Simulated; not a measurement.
# Cs2Cl6Cd2, r2SCAN: a self-consistent calculation at fixed positions

Program: an electronic-structure code (development build), plane waves with its own PAW datasets. The cell is a known structure type with other elements put in, at an estimated volume. It was generated, and needn't be a real material.

## Input

Lengths are in Å, energies in eV and positions fractional. Keys for the starting density, mixing and convergence are left out.

```yaml
crystal:
  lattice:
    - [7.620869, 0.0, 0.0]
    - [-3.810434, 6.59987, 0.0]
    - [0.0, 0.0, 6.52054]
  atoms:
    - { symbol: Cs, position: [0.6667, 0.3333, 0.25] }
    - { symbol: Cs, position: [0.3334, 0.6667, 0.75] }
    - { symbol: Cl, position: [0.1667, 0.8333, 0.25] }
    - { symbol: Cl, position: [0.3334, 0.1667, 0.75] }
    - { symbol: Cl, position: [0.1667, 0.3334, 0.25] }
    - { symbol: Cl, position: [0.8333, 0.1667, 0.75] }
    - { symbol: Cl, position: [0.6666, 0.8333, 0.25] }
    - { symbol: Cl, position: [0.8333, 0.6666, 0.75] }
    - { symbol: Cd, position: [0.0, 0.0, 0.0] }
    - { symbol: Cd, position: [0.0, 0.0, 0.5] }
kpoints:
  mp_grid: { grid: [3, 3, 3], shift: [0.0, 0.0, 0.0] }
magnetization:
  spin_polarized: false
scf:
  occupations: { method: fermi_dirac }
  lower_state_search: "off"
hamiltonian:
  pseudopotentials: { kind: paw }
  xc: r2scan
basis:
  ecutwfc: 500
```

## Result

- Free energy: -34426.9465 eV per cell, -3442.6947 eV per atom (its zero depends on the PAW datasets)
- Energy extrapolated to zero smearing: -34426.9465 eV per cell
- Valence electrons: 100
- k-points at the start of the run: 8
- Spin: not polarised

Electrons near each atom are the smooth valence density's integral over a sphere (radii in Å: Cs 1.40, Cl 1.28, Cd 1.40). The spheres may overlap, only waves up to 11 Å⁻¹ are summed, and the values aren't ionic charges.

| Atom | Electrons |
|---|---|
| Cs 1 | 6.66 |
| Cs 2 | 6.66 |
| Cl 3 | 6.19 |
| Cl 4 | 6.19 |
| Cl 5 | 6.19 |
| Cl 6 | 6.19 |
| Cl 7 | 6.19 |
| Cl 8 | 6.19 |
| Cd 9 | 18.47 |
| Cd 10 | 18.47 |

Long-wave Fourier components of the smooth valence density, as its integral over the cell times exp(-iG·r), in electrons:

| h k l | d, Å | Re | Im |
|---|---|---|---|
| 0 1 0 | 6.600 | 35.3 | 0.00 |
| 1 0 0 | 6.600 | 35.3 | 0.00 |
| 1 -1 0 | 6.600 | 35.3 | 0.00 |
| 0 1 1 | 4.638 | -0.11 | 0.00 |
| 0 1 -1 | 4.638 | 0.11 | 0.00 |
| 1 0 1 | 4.638 | 0.11 | 0.00 |
| 1 0 -1 | 4.638 | -0.11 | 0.00 |
| 1 -1 1 | 4.638 | -0.11 | 0.00 |
| 1 -1 -1 | 4.638 | 0.11 | 0.00 |
| 1 1 0 | 3.810 | 29.9 | 0.00 |
| 1 -2 0 | 3.810 | 29.9 | 0.00 |
| 2 -1 0 | 3.810 | 29.9 | -0.01 |
| 0 2 0 | 3.300 | 12.9 | 0.00 |
| 2 0 0 | 3.300 | 12.9 | 0.00 |

This state isn't known to be the ground state.
